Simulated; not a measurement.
# Li2P2H4O4, a composed functional: a self-consistent calculation at fixed positions

Program: an electronic-structure code (development build), plane waves with its own PAW datasets. The cell is a known structure type with other elements put in, then strained and with its atoms displaced. It was generated, and needn't be a real material.

## Input

Lengths are in Å, energies in eV and positions fractional. Keys for the starting density, mixing and convergence are left out.

```yaml
crystal:
  lattice:
    - [3.141945, 3.138189, 0.005252]
    - [3.13374, -3.129964, -0.017107]
    - [2.731779, -0.016181, -5.549984]
  atoms:
    - { symbol: Li, position: [0.648249, 0.377787, 0.735826] }
    - { symbol: Li, position: [0.372572, 0.642286, 0.245485] }
    - { symbol: P, position: [0.179614, 0.813772, 0.745656] }
    - { symbol: P, position: [0.823349, 0.171773, 0.249151] }
    - { symbol: H, position: [0.943329, 0.798101, 0.88645] }
    - { symbol: H, position: [0.180243, 0.054644, 0.611394] }
    - { symbol: H, position: [0.039587, 0.177989, 0.112007] }
    - { symbol: H, position: [0.809719, 0.946646, 0.388756] }
    - { symbol: O, position: [0.403544, 0.82864, 0.83408] }
    - { symbol: O, position: [0.162499, 0.598547, 0.663976] }
    - { symbol: O, position: [0.591175, 0.159122, 0.168081] }
    - { symbol: O, position: [0.839628, 0.3969, 0.336586] }
kpoints:
  mp_grid: { grid: [4, 4, 3], shift: [0.0, 0.5, 0.5] }
magnetization:
  spin_polarized: false
scf:
  occupations: { method: fermi_dirac }
  lower_state_search: "off"
hamiltonian:
  pseudopotentials: { kind: paw }
  xc: { exchange: r2scan, correlation: pbe }
basis:
  ecutwfc: 500
```

## Result

- Free energy: -4255.3879 eV per cell, -354.6157 eV per atom (its zero depends on the PAW datasets)
- Energy extrapolated to zero smearing: -4255.3879 eV per cell
- Valence electrons: 44
- k-points at the start of the run: 24
- Spin: not polarised

Electrons near each atom are the smooth valence density's integral over a sphere (radii in Å: Li 1.40, P 1.39, H 0.66, O 0.95). The spheres may overlap, only waves up to 11 Å⁻¹ are summed, and the values aren't ionic charges.

| Atom | Electrons |
|---|---|
| Li 1 | 2.40 |
| Li 2 | 2.41 |
| P 3 | 11.86 |
| P 4 | 11.52 |
| H 5 | 1.11 |
| H 6 | 1.10 |
| H 7 | 1.16 |
| H 8 | 1.15 |
| O 9 | 6.25 |
| O 10 | 6.35 |
| O 11 | 6.25 |
| O 12 | 6.25 |

Long-wave Fourier components of the smooth valence density, as its integral over the cell times exp(-iG·r), in electrons:

| h k l | d, Å | Re | Im |
|---|---|---|---|
| 0 0 1 | 5.545 | -0.42 | -0.03 |
| 1 0 0 | 4.198 | -1.09 | 0.08 |
| 0 1 0 | 4.175 | -1.25 | 0.43 |
| 0 1 1 | 4.047 | -9.24 | -0.50 |
| 1 0 1 | 4.040 | 8.55 | 0.10 |
| 1 -1 0 | 3.134 | -17.8 | 0.50 |
| 1 1 1 | 3.130 | -0.05 | 0.27 |
| 1 0 -1 | 2.920 | -17.4 | -0.41 |
| 0 1 -1 | 2.902 | 17.7 | 1.06 |
| 1 1 0 | 2.813 | 7.80 | -0.26 |
| 0 1 2 | 2.776 | -1.51 | -0.22 |
| 0 0 2 | 2.772 | -14.3 | -0.44 |
| 1 0 2 | 2.765 | -1.35 | 0.16 |
| 1 -1 -1 | 2.737 | -0.86 | 0.20 |

This state isn't known to be the ground state.
